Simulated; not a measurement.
# ThAs, PBEsol: a self-consistent calculation at fixed positions

Program: an electronic-structure code (development build), plane waves with its own PAW datasets. The cell is a known structure type with other elements put in, at an estimated volume, with no exact symmetry. It was generated, and needn't be a real material.

## Input

Lengths are in Å, energies in eV and positions fractional. Keys for the starting density, mixing and convergence are left out.

```yaml
crystal:
  lattice:
    - [0.02321176, 3.07230382, 3.1026163]
    - [3.03178728, 0.02709566, 3.09873241]
    - [2.98391613, 3.02054977, 0.0749668]
  atoms:
    - { symbol: Th, position: [0.00703, 0.986752, 0.006906] }
    - { symbol: As, position: [0.499396, 0.502357, 0.506514] }
kpoints:
  mp_grid: { grid: [5, 5, 5], shift: [0.5, 0.5, 0.5] }
magnetization:
  spin_polarized: false
scf:
  occupations: { method: fermi_dirac }
  lower_state_search: "off"
hamiltonian:
  pseudopotentials: { kind: paw }
  xc: pbesol
basis:
  ecutwfc: 420
```

## Result

- Free energy: -17871.8683 eV per cell, -8935.9342 eV per atom (its zero depends on the PAW datasets)
- Energy extrapolated to zero smearing: -17871.8464 eV per cell
- Valence electrons: 27
- k-points at the start of the run: 63
- Spin: not polarised

Electrons near each atom are the smooth valence density's integral over a sphere (radii in Å: Th 1.40, As 1.40). The spheres may overlap, only waves up to 11 Å⁻¹ are summed, and the values aren't ionic charges.

| Atom | Electrons |
|---|---|
| Th 1 | 8.49 |
| As 2 | 14.28 |

Long-wave Fourier components of the smooth valence density, as its integral over the cell times exp(-iG·r), in electrons:

| h k l | d, Å | Re | Im |
|---|---|---|---|
| 1 1 1 | 3.546 | -6.07 | 0.56 |
| 1 0 0 | 3.511 | -6.11 | -0.27 |
| 0 1 0 | 3.506 | -6.13 | 0.59 |
| 0 0 1 | 3.432 | -6.14 | 0.24 |
| 1 1 0 | 3.062 | 14.2 | 0.04 |
| 1 0 1 | 3.032 | 14.0 | -0.71 |
| 0 1 1 | 2.995 | 13.8 | -0.41 |
| 2 1 1 | 2.183 | 9.34 | -0.45 |
| 1 2 1 | 2.167 | 9.22 | -0.40 |
| 1 -1 0 | 2.140 | 9.04 | -0.04 |
| 0 1 -1 | 2.127 | 8.98 | 0.37 |
| 1 1 2 | 2.122 | 8.91 | -0.77 |
| 1 0 -1 | 2.116 | 8.91 | 0.34 |
| 2 2 1 | 1.865 | -5.84 | 0.44 |

This state isn't known to be the ground state.
